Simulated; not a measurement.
# As2CaZn2, PBE: a self-consistent calculation at fixed positions

Program: an electronic-structure code (development build), plane waves with its own PAW datasets. The cell matches entry 7221219 of the Crystallography Open Database, at 0.999 times its volume per atom.

## Input

Lengths are in Å, energies in eV and positions fractional. Keys for the starting density, mixing and convergence are left out.

```yaml
crystal:
  lattice:
    - [4.160362, 0.0, 0.0]
    - [-2.080181, 3.602981, 0.0]
    - [0.0, 0.0, 7.007241]
  atoms:
    - { symbol: As, position: [0.3333, 0.6667, 0.2583] }
    - { symbol: As, position: [0.6667, 0.3333, 0.7417] }
    - { symbol: Ca, position: [0.0, 0.0, 0.0] }
    - { symbol: Zn, position: [0.3333, 0.6667, 0.6303] }
    - { symbol: Zn, position: [0.6667, 0.3333, 0.3697] }
kpoints:
  mp_grid: { grid: [5, 5, 3], shift: [0.0, 0.0, 0.5] }
magnetization:
  spin_polarized: false
scf:
  occupations: { method: fermi_dirac }
  lower_state_search: "off"
hamiltonian:
  pseudopotentials: { kind: paw }
  xc: pbe
basis:
  ecutwfc: 420
```

## Result

- Free energy: -18170.4502 eV per cell, -3634.0900 eV per atom (its zero depends on the PAW datasets)
- Energy extrapolated to zero smearing: -18170.4484 eV per cell
- Valence electrons: 64
- k-points at the start of the run: 24
- Spin: not polarised

Electrons near each atom are the smooth valence density's integral over a sphere (radii in Å: As 1.40, Ca 1.40, Zn 1.40). The spheres may overlap, only waves up to 11 Å⁻¹ are summed, and the values aren't ionic charges.

| Atom | Electrons |
|---|---|
| As 1 | 14.30 |
| As 2 | 14.30 |
| Ca 3 | 8.45 |
| Zn 4 | 11.31 |
| Zn 5 | 11.31 |

Long-wave Fourier components of the smooth valence density, as its integral over the cell times exp(-iG·r), in electrons:

| h k l | d, Å | Re | Im |
|---|---|---|---|
| 0 0 1 | 7.007 | -7.89 | 0.00 |
| 1 0 0 | 3.603 | -14.1 | 0.00 |
| 0 1 0 | 3.603 | -14.1 | 0.00 |
| 1 -1 0 | 3.603 | -14.1 | 0.00 |
| 0 0 2 | 3.504 | -17.0 | 0.00 |
| 1 0 1 | 3.204 | 5.15 | 0.00 |
| 1 0 -1 | 3.204 | 19.6 | 0.00 |
| 0 1 1 | 3.204 | 19.6 | 0.00 |
| 0 1 -1 | 3.204 | 5.15 | 0.00 |
| 1 -1 1 | 3.204 | 19.6 | 0.00 |
| 1 -1 -1 | 3.204 | 5.15 | 0.00 |
| 0 1 2 | 2.512 | 25.6 | 0.00 |
| 0 1 -2 | 2.512 | 2.56 | 0.00 |
| 1 0 2 | 2.512 | 2.56 | 0.00 |

This state isn't known to be the ground state.
